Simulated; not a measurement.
# PbS4CSe, PBEsol: a self-consistent calculation at fixed positions

Program: an electronic-structure code (development build), plane waves with its own PAW datasets. The cell is a crystal's, with a point defect. It was generated, and needn't be a real material.

## Input

Lengths are in Å, energies in eV and positions fractional. Keys for the starting density, mixing and convergence are left out.

```yaml
crystal:
  lattice:
    - [-0.002167, -0.00219, 4.586785]
    - [6.092692, -6.224897, 2.293423]
    - [5.709279, 5.839319, -2.299168]
  atoms:
    - { symbol: Pb, position: [0.978306, 0.981762, 0.006422] }
    - { symbol: S, position: [0.421376, 0.017382, 0.261293] }
    - { symbol: S, position: [0.553608, 0.268066, 0.986215] }
    - { symbol: S, position: [0.133341, 0.972599, 0.709979] }
    - { symbol: S, position: [0.861014, 0.727659, 0.008458] }
    - { symbol: C, position: [0.750851, 0.495535, 0.491226] }
    - { symbol: Se, position: [0.103065, 0.45382, 0.26647] }
kpoints:
  mp_grid: { grid: [4, 2, 3], shift: [0.0, 0.0, 0.5] }
magnetization:
  spin_polarized: true
scf:
  occupations: { method: fermi_dirac }
hamiltonian:
  pseudopotentials: { kind: paw }
  xc: pbesol
total_charge: -1
basis:
  ecutwfc: 420
```

## Result

- Free energy: -20951.4020 eV per cell, -2993.0574 eV per atom (its zero depends on the PAW datasets)
- Energy extrapolated to zero smearing: -20951.2796 eV per cell
- Valence electrons: 59
- k-points at the start of the run: 14
- Spin: collinear
- Total spin moment of the cell: about 3.0 μB

Electrons near each atom are the smooth valence density's integral over a sphere (radii in Å: Pb 1.40, S 1.32, C 1.06, Se 1.40). The spheres may overlap, only waves up to 11 Å⁻¹ are summed, and the values aren't ionic charges. The spin moments are the program's own, from other spheres that don't overlap.

| Atom | Electrons | Spin moment, μB |
|---|---|---|
| Pb 1 | 11.95 | -0.01 |
| S 2 | 4.98 | 0.43 |
| S 3 | 4.89 | 0.59 |
| S 4 | 4.91 | 0.62 |
| S 5 | 5.03 | 0.17 |
| C 6 | 2.89 | 1.21 |
| Se 7 | 14.46 | -0.62 |

Long-wave Fourier components of the smooth valence density, as its integral over the cell times exp(-iG·r), in electrons:

| h k l | d, Å | Re | Im |
|---|---|---|---|
| 0 1 0 | 8.708 | 3.87 | -2.65 |
| 0 0 1 | 8.163 | 16.3 | -15.6 |
| 0 1 -1 | 6.021 | 18.2 | -11.5 |
| 0 1 1 | 5.892 | 8.72 | 14.8 |
| 0 2 0 | 4.354 | 23.2 | 9.76 |
| 1 1 -1 | 4.288 | 3.41 | -7.42 |
| 1 0 0 | 4.285 | 18.0 | -4.03 |
| 1 0 -1 | 4.276 | 13.5 | 9.42 |
| 1 1 0 | 4.273 | -4.73 | 5.71 |
| 0 0 2 | 4.082 | 0.25 | 1.11 |
| 0 2 -1 | 3.877 | -7.70 | 11.9 |
| 0 2 1 | 3.808 | 1.90 | -10.3 |
| 0 1 -2 | 3.727 | 8.25 | 8.87 |
| 0 1 2 | 3.665 | 12.3 | -0.36 |

This state isn't known to be the ground state.
